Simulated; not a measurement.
# O6W2, r2SCAN with spin-orbit coupling: a self-consistent calculation at fixed positions

Program: an electronic-structure code (development build), plane waves with its own PAW datasets. The cell is strained, with displaced atoms. It was generated, and needn't be a real material. It carries a charge of +1 e.

## Input

Lengths are in Å, energies in eV and positions fractional. Keys for the starting density, mixing and convergence are left out.

```yaml
crystal:
  lattice:
    - [5.56149105, -0.0285168, -0.03864496]
    - [-0.0285168, 5.7591137, -0.09082719]
    - [-0.02603911, -0.06119968, 3.78414956]
  atoms:
    - { symbol: O, position: [0.24567688, 0.24978316, 0.4768318] }
    - { symbol: O, position: [0.75136549, 0.74978281, 0.52288336] }
    - { symbol: W, position: [0.2521587, 0.25437189, 0.92344975], spin: 1, spin_axis: [-0.00478, 0.97644, 0.21573] }
    - { symbol: W, position: [0.75140579, 0.74999536, 0.07073203], spin: 1, spin_axis: [-0.00478, 0.97644, 0.21573] }
    - { symbol: O, position: [0.00259027, 0.00199331, 0.99947563] }
    - { symbol: O, position: [0.49859404, 0.00451386, 0.99988709] }
    - { symbol: O, position: [0.50118448, 0.50324949, 0.99822562] }
    - { symbol: O, position: [0.99656722, 0.50328358, 0.99914845] }
kpoints:
  mp_grid: { grid: [3, 3, 5], shift: [0.5, 0.0, 0.0] }
magnetization:
  noncollinear: true
  spin_orbit: true
scf:
  occupations: { method: fermi_dirac }
hamiltonian:
  pseudopotentials: { kind: paw_fr }
  xc: r2scan
total_charge: 1
basis:
  ecutwfc: 500
```

## Result

- Free energy: -24162.7657 eV per cell, -3020.3457 eV per atom (its zero depends on the PAW datasets)
- Energy extrapolated to zero smearing: -24162.7286 eV per cell
- Valence electrons: 63
- k-points at the start of the run: 45
- Spin: spinor wavefunctions
- Total spin moment of the cell: about (0.0, -1.0, -0.2) μB

Electrons near each atom are the smooth valence density's integral over a sphere (radii in Å: O 0.95, W 1.40). The spheres may overlap, only waves up to 11 Å⁻¹ are summed, and the values aren't ionic charges. The spin moments are the program's own, under a smooth weight round each atom that overlaps its neighbours', so an atom can show some of a neighbour's spin and they needn't add up to the total.

| Atom | Electrons | Spin moment (x, y, z), μB |
|---|---|---|
| O 1 | 5.87 | 0.00, -0.01, 0.00 |
| O 2 | 5.85 | 0.00, -0.01, 0.00 |
| W 3 | 13.04 | 0.00, 0.08, 0.02 |
| W 4 | 12.99 | 0.00, 0.08, 0.02 |
| O 5 | 5.58 | 0.00, -0.34, -0.07 |
| O 6 | 5.57 | 0.00, -0.34, -0.07 |
| O 7 | 5.64 | 0.00, -0.15, -0.03 |
| O 8 | 5.61 | 0.00, -0.22, -0.05 |

Long-wave Fourier components of the smooth valence density, as the integral over the cell of the density times exp(-iG·r), in electrons:

| h k l | d, Å | Re | Im |
|---|---|---|---|
| 0 1 0 | 5.757 | -0.34 | 0.01 |
| 1 0 0 | 5.561 | 0.14 | 0.03 |
| 1 -1 0 | 4.021 | 28.2 | -0.25 |
| 1 1 0 | 3.979 | -28.0 | 0.14 |
| 0 0 1 | 3.782 | 25.3 | 0.38 |
| 0 1 -1 | 3.209 | -5.67 | 0.27 |
| 1 0 -1 | 3.148 | -5.55 | 0.23 |
| 0 1 1 | 3.116 | 5.04 | -0.03 |
| 1 0 1 | 3.107 | 5.08 | 0.03 |
| 0 2 0 | 2.878 | -4.82 | -0.38 |
| 1 1 -1 | 2.787 | -3.04 | 0.39 |
| 2 0 0 | 2.780 | -4.56 | 0.21 |
| 1 -1 1 | 2.772 | 3.11 | -0.10 |
| 1 -1 -1 | 2.738 | 3.13 | -0.59 |

This state isn't known to be the ground state.
